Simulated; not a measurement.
# K2Y2Se4Rh2Li2O4, BLYP: a self-consistent calculation at fixed positions

Program: an electronic-structure code (development build), plane waves with its own PAW datasets. The cell is a stack of two films. It was generated, and needn't be a real material.

## Input

Lengths are in Å, energies in eV and positions fractional. Keys for the starting density, mixing and convergence are left out.

```yaml
crystal:
  lattice:
    - [3.541192, -0.00205, 0.00378]
    - [-1.772371, 3.071224, -0.005077]
    - [0.029721, -0.02893, 27.813959]
  atoms:
    - { symbol: K, position: [0.926799, 0.637158, 0.304471], spin: 0.0 }
    - { symbol: K, position: [0.623271, 0.985801, 0.668863], spin: 0.0 }
    - { symbol: "Y", position: [0.617451, 0.963969, 0.125111], spin: 0.0 }
    - { symbol: "Y", position: [0.33773, 0.37895, 0.487609], spin: 0.0 }
    - { symbol: Se, position: [0.290357, 0.366918, 0.192589], spin: 0.0 }
    - { symbol: Se, position: [0.93156, 0.67896, 0.557859], spin: 0.0 }
    - { symbol: Se, position: [0.993079, 0.707926, 0.051167], spin: 0.0 }
    - { symbol: Se, position: [0.611732, 0.99736, 0.412609], spin: 0.0 }
    - { symbol: Rh, position: [0.857236, 0.199358, 0.841576], spin: 1.0 }
    - { symbol: Rh, position: [0.522035, 0.487866, 0.97434], spin: 1.0 }
    - { symbol: Li, position: [0.521097, 0.516269, 0.781313], spin: 0.0 }
    - { symbol: Li, position: [0.188563, 0.823959, 0.907029], spin: 0.0 }
    - { symbol: O, position: [0.153413, 0.803768, 0.817858], spin: 0.0 }
    - { symbol: O, position: [0.830222, 0.138397, 0.940605], spin: 0.0 }
    - { symbol: O, position: [0.865523, 0.159272, 0.75517], spin: 0.0 }
    - { symbol: O, position: [0.565574, 0.514718, 0.874719], spin: 0.0 }
kpoints:
  mp_grid: { grid: [6, 6, 1], shift: [0.5, 0.0, 0.5] }
magnetization:
  spin_polarized: true
scf:
  occupations: { method: fermi_dirac, width: 0.0342 }
hamiltonian:
  pseudopotentials: { kind: paw }
  xc: blyp
basis:
  ecutwfc: 420
```

## Result

- Free energy: -48255.6461 eV per cell, -3015.9779 eV per atom (its zero depends on the PAW datasets)
- Energy extrapolated to zero smearing: -48255.6312 eV per cell
- Valence electrons: 168
- k-points at the start of the run: 18
- Spin: collinear
- Total spin moment of the cell: about 0.4 μB

Electrons near each atom are the smooth valence density's integral over a sphere (radii in Å: K 1.40, Y 1.40, Se 1.40, Rh 1.40, Li 1.40, O 0.95). The spheres may overlap, only waves up to 11 Å⁻¹ are summed, and the values aren't ionic charges. The spin moments are the program's own, from other spheres that don't overlap.

| Atom | Electrons | Spin moment, μB |
|---|---|---|
| K 1 | 7.84 | 0.00 |
| K 2 | 7.86 | 0.00 |
| Y 3 | 9.04 | 0.02 |
| Y 4 | 8.98 | 0.00 |
| Se 5 | 15.16 | 0.01 |
| Se 6 | 15.11 | 0.00 |
| Se 7 | 15.10 | 0.02 |
| Se 8 | 15.03 | 0.00 |
| Rh 9 | 16.18 | -0.12 |
| Rh 10 | 15.91 | 0.46 |
| Li 11 | 3.11 | 0.00 |
| Li 12 | 3.09 | 0.00 |
| O 13 | 5.58 | -0.02 |
| O 14 | 5.50 | 0.11 |
| O 15 | 5.47 | -0.15 |
| O 16 | 5.57 | 0.00 |

Long-wave Fourier components of the smooth valence density, as its integral over the cell times exp(-iG·r), in electrons:

| h k l | d, Å | Re | Im |
|---|---|---|---|
| 0 0 1 | 27.814 | 23.2 | 7.57 |
| 0 0 2 | 13.907 | 20.7 | 12.0 |
| 0 0 3 | 9.271 | -23.8 | -0.40 |
| 0 0 4 | 6.954 | -1.37 | -2.85 |
| 0 0 5 | 5.563 | 18.9 | -2.06 |
| 0 0 6 | 4.636 | 11.4 | -9.55 |
| 0 0 7 | 3.973 | 14.8 | 13.6 |
| 0 0 8 | 3.477 | -32.2 | -0.86 |
| 0 0 9 | 3.090 | -7.39 | 32.1 |
| 0 1 0 | 3.070 | -7.02 | 2.72 |
| 1 -1 0 | 3.069 | 0.62 | 4.12 |
| 1 0 0 | 3.066 | 2.36 | 20.4 |
| 0 1 -1 | 3.052 | -16.9 | -11.5 |
| 1 -1 1 | 3.052 | 6.53 | -7.17 |

This state isn't known to be the ground state.
